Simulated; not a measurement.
# Ni6Bi2, r2SCAN: a self-consistent calculation at fixed positions

Program: an electronic-structure code (development build), plane waves with its own PAW datasets. The cell is a known structure type with other elements put in, at an estimated volume. It was generated, and needn't be a real material.

## Input

Lengths are in Å, energies in eV and positions fractional. Keys for the starting density, mixing and convergence are left out.

```yaml
crystal:
  lattice:
    - [5.433482, 0.0, 0.0]
    - [-2.716741, 4.705541, 0.0]
    - [-2.716741, 1.568514, 5.139515]
  atoms:
    - { symbol: Ni, position: [0.5833, 0.75, 0.75] }
    - { symbol: Ni, position: [0.25, 0.0833, 0.75] }
    - { symbol: Ni, position: [0.9167, 0.4167, 0.75] }
    - { symbol: Ni, position: [0.4167, 0.25, 0.25] }
    - { symbol: Ni, position: [0.75, 0.9167, 0.25] }
    - { symbol: Ni, position: [0.0833, 0.5833, 0.25] }
    - { symbol: Bi, position: [0.0, 0.0, 0.0] }
    - { symbol: Bi, position: [0.5, 0.5, 0.5] }
kpoints:
  mp_grid: { grid: [4, 4, 4], shift: [0.0, 0.0, 0.0] }
magnetization:
  spin_polarized: false
scf:
  occupations: { method: fermi_dirac }
  lower_state_search: "off"
hamiltonian:
  pseudopotentials: { kind: paw }
  xc: r2scan
basis:
  ecutwfc: 500
```

## Result

- Free energy: -59880.4473 eV per cell, -7485.0559 eV per atom (its zero depends on the PAW datasets)
- Energy extrapolated to zero smearing: -59880.3848 eV per cell
- Valence electrons: 138
- k-points at the start of the run: 13
- Spin: not polarised

Electrons near each atom are the smooth valence density's integral over a sphere (radii in Å: Ni 1.38, Bi 1.40). The spheres may overlap, only waves up to 11 Å⁻¹ are summed, and the values aren't ionic charges.

| Atom | Electrons |
|---|---|
| Ni 1 | 17.99 |
| Ni 2 | 17.99 |
| Ni 3 | 17.99 |
| Ni 4 | 17.99 |
| Ni 5 | 17.99 |
| Ni 6 | 17.99 |
| Bi 7 | 13.93 |
| Bi 8 | 13.93 |

Long-wave Fourier components of the smooth valence density, as its integral over the cell times exp(-iG·r), in electrons:

| h k l | d, Å | Re | Im |
|---|---|---|---|
| 0 1 1 | 4.016 | 20.4 | 0.00 |
| 1 0 -1 | 4.016 | 20.4 | 0.00 |
| 1 -1 0 | 4.016 | 20.4 | 0.00 |
| 0 1 -1 | 2.982 | 15.5 | 0.00 |
| 1 0 1 | 2.982 | 15.5 | 0.00 |
| 1 -1 -2 | 2.982 | 15.5 | 0.00 |
| 1 1 0 | 2.717 | -24.8 | 0.00 |
| 1 -2 -1 | 2.717 | -24.8 | 0.00 |
| 2 -1 -1 | 2.717 | -24.8 | 0.00 |
| 0 0 2 | 2.570 | -62.3 | 0.00 |
| 1 -2 0 | 2.402 | 62.7 | 0.00 |
| 1 -2 -2 | 2.402 | -62.7 | 0.00 |
| 1 1 1 | 2.402 | 62.7 | 0.00 |
| 1 1 -1 | 2.402 | -62.7 | 0.00 |

This state isn't known to be the ground state.
